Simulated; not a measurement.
# N4S4C4Eu2P, RPBE: a self-consistent calculation at fixed positions

Program: an electronic-structure code (development build), plane waves with its own PAW datasets. The cell is a crystal's, with a point defect. It was generated, and needn't be a real material.

## Input

Lengths are in Å, energies in eV and positions fractional. Keys for the starting density, mixing and convergence are left out.

```yaml
crystal:
  lattice:
    - [4.943267, 3.296888, -0.042059]
    - [4.932726, -3.281266, -0.033276]
    - [0.289542, 0.011195, -8.162654]
  atoms:
    - { symbol: "N", position: [0.713545, 0.165667, 0.448677] }
    - { symbol: "N", position: [0.834452, 0.285185, 0.054407] }
    - { symbol: "N", position: [0.279482, 0.840487, 0.552544] }
    - { symbol: "N", position: [0.1594, 0.719762, 0.947902] }
    - { symbol: S, position: [0.239911, 0.35184, 0.324047] }
    - { symbol: S, position: [0.650474, 0.762274, 0.170511] }
    - { symbol: S, position: [0.760971, 0.650383, 0.67695] }
    - { symbol: S, position: [0.351388, 0.243859, 0.823767] }
    - { symbol: C, position: [0.521163, 0.246344, 0.395672] }
    - { symbol: C, position: [0.753999, 0.483925, 0.100418] }
    - { symbol: C, position: [0.48623, 0.754043, 0.600976] }
    - { symbol: C, position: [0.243873, 0.518544, 0.898362] }
    - { symbol: Eu, position: [0.094336, 0.900466, 0.247624] }
    - { symbol: Eu, position: [0.901465, 0.099373, 0.750011] }
    - { symbol: P, position: [0.812676, 0.439437, 0.341696] }
kpoints:
  mp_grid: { grid: [4, 4, 3], shift: [0.0, 0.0, 0.0] }
magnetization:
  spin_polarized: false
scf:
  occupations: { method: fermi_dirac }
  lower_state_search: "off"
hamiltonian:
  pseudopotentials: { kind: paw }
  xc: rpbe
basis:
  ecutwfc: 420
```

## Result

- Free energy: -24472.1317 eV per cell, -1631.4754 eV per atom (its zero depends on the PAW datasets)
- Energy extrapolated to zero smearing: -24471.3383 eV per cell
- Valence electrons: 99
- k-points at the start of the run: 26
- Spin: not polarised

Electrons near each atom are the smooth valence density's integral over a sphere (radii in Å: N 1.02, S 1.32, C 1.06, Eu 1.40, P 1.39). The spheres may overlap, only waves up to 11 Å⁻¹ are summed, and the values aren't ionic charges.

| Atom | Electrons |
|---|---|
| N 1 | 5.48 |
| N 2 | 5.42 |
| N 3 | 5.26 |
| N 4 | 5.34 |
| S 5 | 5.75 |
| S 6 | 5.82 |
| S 7 | 5.68 |
| S 8 | 5.69 |
| C 9 | 4.94 |
| C 10 | 5.08 |
| C 11 | 4.70 |
| C 12 | 4.83 |
| Eu 13 | 14.69 |
| Eu 14 | 14.67 |
| P 15 | 4.85 |

Long-wave Fourier components of the smooth valence density, as its integral over the cell times exp(-iG·r), in electrons:

| h k l | d, Å | Re | Im |
|---|---|---|---|
| 0 0 1 | 8.160 | -1.92 | -3.62 |
| 1 0 0 | 5.481 | 15.6 | 3.93 |
| 0 1 0 | 5.465 | 10.3 | -1.41 |
| 1 1 0 | 4.934 | 25.2 | -2.77 |
| 1 0 1 | 4.606 | 3.22 | -2.69 |
| 0 1 1 | 4.587 | -0.37 | 3.43 |
| 0 1 -1 | 4.496 | -12.6 | -1.57 |
| 1 0 -1 | 4.496 | 12.2 | -0.32 |
| 1 1 1 | 4.305 | -1.94 | 1.58 |
| 1 1 -1 | 4.144 | 2.12 | 1.68 |
| 0 0 2 | 4.080 | -17.8 | 2.08 |
| 1 0 2 | 3.315 | -4.62 | -0.41 |
| 0 1 2 | 3.304 | -0.46 | -1.65 |
| 1 -1 0 | 3.289 | -0.09 | -1.86 |

This state isn't known to be the ground state.
